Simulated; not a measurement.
# Sr3As3Na3, r2SCAN: a self-consistent calculation at fixed positions

Program: an electronic-structure code (development build), plane waves with its own PAW datasets. The cell matches entry 8104016 of the Crystallography Open Database, at 1.027 times its volume per atom.

## Input

Lengths are in Å, energies in eV and positions fractional. Keys for the starting density, mixing and convergence are left out.

```yaml
crystal:
  lattice:
    - [3.949322, 6.840423, 0.0]
    - [-3.949322, 6.840423, 0.0]
    - [0.0, 0.0, 4.625786]
  atoms:
    - { symbol: Sr, position: [0.58365, 0.41635, 0.5] }
    - { symbol: Sr, position: [0.41635, 0.0, 0.5] }
    - { symbol: Sr, position: [0.0, 0.58365, 0.5] }
    - { symbol: As, position: [0.0, 0.0, 0.5] }
    - { symbol: As, position: [0.33333, 0.33334, 0.0] }
    - { symbol: As, position: [0.66667, 0.66666, 0.0] }
    - { symbol: Na, position: [0.24098, 0.75902, 0.0] }
    - { symbol: Na, position: [0.75902, 0.0, 0.0] }
    - { symbol: Na, position: [0.0, 0.24098, 0.0] }
kpoints:
  mp_grid: { grid: [3, 3, 4], shift: [0.0, 0.0, 0.0] }
magnetization:
  spin_polarized: false
scf:
  occupations: { method: fermi_dirac }
  lower_state_search: "off"
hamiltonian:
  pseudopotentials: { kind: paw }
  xc: r2scan
basis:
  ecutwfc: 500
```

## Result

- Free energy: -29734.5117 eV per cell, -3303.8346 eV per atom (its zero depends on the PAW datasets)
- Energy extrapolated to zero smearing: -29734.5115 eV per cell
- Valence electrons: 102
- k-points at the start of the run: 9
- Spin: not polarised

Electrons near each atom are the smooth valence density's integral over a sphere (radii in Å: Sr 1.40, As 1.40, Na 1.40). The spheres may overlap, only waves up to 11 Å⁻¹ are summed, and the values aren't ionic charges.

| Atom | Electrons |
|---|---|
| Sr 1 | 7.99 |
| Sr 2 | 7.99 |
| Sr 3 | 7.99 |
| As 4 | 14.06 |
| As 5 | 14.07 |
| As 6 | 14.07 |
| Na 7 | 8.33 |
| Na 8 | 8.33 |
| Na 9 | 8.33 |

Long-wave Fourier components of the smooth valence density, as its integral over the cell times exp(-iG·r), in electrons:

| h k l | d, Å | Re | Im |
|---|---|---|---|
| 0 1 0 | 6.840 | 3.21 | 0.00 |
| 1 0 0 | 6.840 | 3.21 | 0.00 |
| 1 1 0 | 6.840 | 3.21 | 0.00 |
| 0 0 1 | 4.626 | 15.5 | 0.00 |
| 1 2 0 | 3.949 | 22.0 | 2.49 |
| 1 -1 0 | 3.949 | 22.0 | 2.49 |
| 2 1 0 | 3.949 | 22.0 | -2.49 |
| 0 1 1 | 3.832 | -11.1 | 0.00 |
| 0 1 -1 | 3.832 | -11.1 | 0.00 |
| 1 0 1 | 3.832 | -11.1 | 0.00 |
| 1 0 -1 | 3.832 | -11.1 | 0.00 |
| 1 1 1 | 3.832 | -11.1 | 0.00 |
| 1 1 -1 | 3.832 | -11.1 | 0.00 |
| 0 2 0 | 3.420 | 3.70 | 0.00 |

This state isn't known to be the ground state.
